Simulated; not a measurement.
# Ta2S6Hg2, HSE06: a self-consistent calculation at fixed positions

Program: an electronic-structure code (development build), plane waves with its own PAW datasets. The cell is a known structure type with other elements put in, at an estimated volume. It was generated, and needn't be a real material.

## Input

Lengths are in Å, energies in eV and positions fractional. Keys for the starting density, mixing and convergence are left out.

```yaml
crystal:
  lattice:
    - [3.465572, 0.0, 0.0]
    - [1.732786, -7.218, 0.0]
    - [0.0, 0.0, -7.955365]
  atoms:
    - { symbol: Ta, position: [0.2621, 0.4758, 0.75] }
    - { symbol: Ta, position: [0.7379, 0.5242, 0.25] }
    - { symbol: S, position: [0.893, 0.214, 0.75] }
    - { symbol: S, position: [0.107, 0.786, 0.25] }
    - { symbol: Hg, position: [0.0, 0.0, 0.5] }
    - { symbol: Hg, position: [0.0, 0.0, 0.0] }
    - { symbol: S, position: [0.672, 0.656, 0.575] }
    - { symbol: S, position: [0.328, 0.344, 0.075] }
    - { symbol: S, position: [0.328, 0.344, 0.425] }
    - { symbol: S, position: [0.672, 0.656, 0.925] }
kpoints:
  mp_grid: { grid: [3, 2, 1], shift: [0, 0, 0] }
magnetization:
  spin_polarized: false
scf:
  occupations: { method: fermi_dirac }
hamiltonian:
  pseudopotentials: { kind: paw }
  xc: hse06
basis:
  ecutwfc: 420
```

## Result

The hybrid ran on the mesh above. Its free energy and density were then corrected to a 5×3×3 mesh, by adding the change that a PBE run showed between the two meshes.

- Free energy: -52920.0860 eV per cell, -5292.0086 eV per atom (its zero depends on the PAW datasets)
- Valence electrons: 102
- k-points at the start of the run: 4
- Spin: not polarised

Electrons near each atom are the smooth valence density's integral over a sphere (radii in Å: Ta 1.40, S 1.32, Hg 1.40). The spheres may overlap, only waves up to 11 Å⁻¹ are summed, and the values aren't ionic charges.

| Atom | Electrons |
|---|---|
| Ta 1 | 11.00 |
| Ta 2 | 11.00 |
| S 3 | 5.44 |
| S 4 | 5.44 |
| Hg 5 | 18.53 |
| Hg 6 | 18.53 |
| S 7 | 5.37 |
| S 8 | 5.37 |
| S 9 | 5.37 |
| S 10 | 5.37 |

Long-wave Fourier components of the smooth valence density, as its integral over the cell times exp(-iG·r), in electrons:

| h k l | d, Å | Re | Im |
|---|---|---|---|
| 0 1 0 | 7.218 | 4.88 | 0.00 |
| 0 1 1 | 5.346 | 5.05 | 0.00 |
| 0 1 -1 | 5.346 | -5.05 | 0.00 |
| 0 0 2 | 3.978 | 14.6 | 0.00 |
| 0 2 0 | 3.609 | 32.0 | 0.00 |
| 0 1 2 | 3.484 | 37.0 | 0.00 |
| 0 1 -2 | 3.484 | 37.0 | 0.00 |
| 1 0 0 | 3.370 | 25.1 | 0.00 |
| 1 1 0 | 3.370 | 25.1 | 0.00 |
| 0 2 1 | 3.287 | 3.42 | 0.00 |
| 0 2 -1 | 3.287 | -3.42 | 0.00 |
| 1 0 1 | 3.103 | 5.46 | 0.00 |
| 1 0 -1 | 3.103 | -5.46 | 0.00 |
| 1 1 1 | 3.103 | -5.46 | 0.00 |

This state isn't known to be the ground state.
